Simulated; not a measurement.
# CdSiS2, CAM-B3LYP: a self-consistent calculation at fixed positions

Program: an electronic-structure code (development build), plane waves with its own PAW datasets. The cell is a known structure type with other elements put in, at an estimated volume. It was generated, and needn't be a real material.

## Input

Lengths are in Å, energies in eV and positions fractional. Keys for the starting density, mixing and convergence are left out.

```yaml
crystal:
  lattice:
    - [1.742728, 3.01849, 0.0]
    - [-1.742728, 3.01849, 0.0]
    - [0.0, 0.0, 6.511921]
  atoms:
    - { symbol: Cd, position: [0.0, 0.0, 0.0] }
    - { symbol: Si, position: [0.0, 0.0, 0.5] }
    - { symbol: S, position: [0.3333, 0.3334, 0.245] }
    - { symbol: S, position: [0.6667, 0.6666, 0.755] }
kpoints:
  mp_grid: { grid: [4, 4, 2], shift: [0, 0, 0] }
magnetization:
  spin_polarized: false
scf:
  occupations: { method: fermi_dirac, width: 0.0411 }
hamiltonian:
  pseudopotentials: { kind: paw }
  xc: cam_b3lyp
basis:
  ecutwfc: 420
```

## Result

The hybrid ran on the mesh above. Its free energy and density were then corrected to a 6×6×3 mesh, by adding the change that a BLYP run showed between the two meshes.

- Free energy: -10726.8158 eV per cell, -2681.7040 eV per atom (its zero depends on the PAW datasets)
- Valence electrons: 36
- k-points at the start of the run: 14
- Spin: not polarised

Electrons near each atom are the smooth valence density's integral over a sphere (radii in Å: Cd 1.40, Si 1.40, S 1.32). The spheres may overlap, only waves up to 11 Å⁻¹ are summed, and the values aren't ionic charges.

| Atom | Electrons |
|---|---|
| Cd 1 | 18.89 |
| Si 2 | 2.96 |
| S 3 | 5.53 |
| S 4 | 5.53 |

Long-wave Fourier components of the smooth valence density, as its integral over the cell times exp(-iG·r), in electrons:

| h k l | d, Å | Re | Im |
|---|---|---|---|
| 0 0 1 | 6.512 | 15.4 | 0.00 |
| 0 0 2 | 3.256 | 9.22 | 0.00 |
| 0 1 0 | 3.018 | 11.8 | 0.00 |
| 1 1 0 | 3.018 | 11.8 | 0.00 |
| 1 0 0 | 3.018 | 11.8 | 0.00 |
| 0 1 1 | 2.739 | 7.87 | 0.00 |
| 0 1 -1 | 2.739 | 15.7 | 0.00 |
| 1 1 1 | 2.739 | 15.7 | 0.00 |
| 1 1 -1 | 2.739 | 7.86 | 0.00 |
| 1 0 1 | 2.739 | 7.86 | 0.00 |
| 1 0 -1 | 2.739 | 15.7 | 0.00 |
| 0 1 2 | 2.214 | 11.8 | 0.00 |
| 0 1 -2 | 2.214 | 12.1 | 0.00 |
| 1 1 2 | 2.214 | 12.1 | 0.00 |

This state isn't known to be the ground state.
